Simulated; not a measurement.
# Os6W2, a composed functional: a self-consistent calculation at fixed positions

Program: an electronic-structure code (development build), plane waves with its own PAW datasets. The cell is a known structure type with other elements put in, then strained and with its atoms displaced. It was generated, and needn't be a real material.

## Input

Lengths are in Å, energies in eV and positions fractional. Keys for the starting density, mixing and convergence are left out.

```yaml
crystal:
  lattice:
    - [2.87043, 4.784781, 0.033966]
    - [-2.810234, 4.750027, -0.039713]
    - [0.059288, -0.00267, 4.413909]
  atoms:
    - { symbol: Os, position: [0.84006, 0.830277, 0.254009] }
    - { symbol: Os, position: [0.198545, 0.658547, 0.712666] }
    - { symbol: Os, position: [0.366778, 0.806448, 0.252759] }
    - { symbol: Os, position: [0.155236, 0.180081, 0.790732] }
    - { symbol: Os, position: [0.865167, 0.314356, 0.216573] }
    - { symbol: Os, position: [0.67719, 0.153649, 0.753874] }
    - { symbol: W, position: [0.321901, 0.332089, 0.268045] }
    - { symbol: W, position: [0.656527, 0.689676, 0.74371] }
kpoints:
  mp_grid: { grid: [2, 2, 3], shift: [0, 0, 0] }
magnetization:
  spin_polarized: false
scf:
  occupations: { method: fermi_dirac }
hamiltonian:
  pseudopotentials: { kind: paw }
  xc:
    exchange: hjs_pbesol
    correlation: pbesol
    exx: { coeff: 0.158, omega: 0.159 }
basis:
  ecutwfc: 420
```

## Result

The hybrid ran on the mesh above. Its free energy and density were then corrected to a 4×4×4 mesh, by adding the change that a PBEsol run showed between the two meshes.

- Free energy: -88196.5233 eV per cell, -11024.5654 eV per atom (its zero depends on the PAW datasets)
- Valence electrons: 124
- k-points at the start of the run: 8
- Spin: not polarised

Electrons near each atom are the smooth valence density's integral over a sphere (radii in Å: Os 1.40, W 1.40). The spheres may overlap, only waves up to 11 Å⁻¹ are summed, and the values aren't ionic charges.

| Atom | Electrons |
|---|---|
| Os 1 | 15.08 |
| Os 2 | 15.16 |
| Os 3 | 15.17 |
| Os 4 | 15.24 |
| Os 5 | 15.22 |
| Os 6 | 15.06 |
| W 7 | 12.71 |
| W 8 | 12.70 |

Long-wave Fourier components of the smooth valence density, as its integral over the cell times exp(-iG·r), in electrons:

| h k l | d, Å | Re | Im |
|---|---|---|---|
| 1 0 0 | 4.906 | 1.62 | -1.08 |
| 0 1 0 | 4.852 | 2.03 | 0.74 |
| 1 1 0 | 4.767 | 0.66 | -1.43 |
| 0 0 1 | 4.413 | 1.00 | -0.41 |
| 1 0 1 | 3.317 | 5.04 | 0.33 |
| 0 1 -1 | 3.303 | -1.30 | -7.33 |
| 1 0 -1 | 3.245 | -0.06 | 4.35 |
| 1 1 -1 | 3.241 | 2.58 | -8.05 |
| 1 1 1 | 3.236 | -4.52 | -4.24 |
| 0 1 1 | 3.228 | 5.32 | -5.11 |
| 1 -1 0 | 2.839 | -2.29 | 12.0 |
| 2 1 0 | 2.788 | -4.02 | -1.76 |
| 1 2 0 | 2.759 | -3.56 | 2.31 |
| 2 0 0 | 2.453 | -22.7 | 3.24 |

This state isn't known to be the ground state.
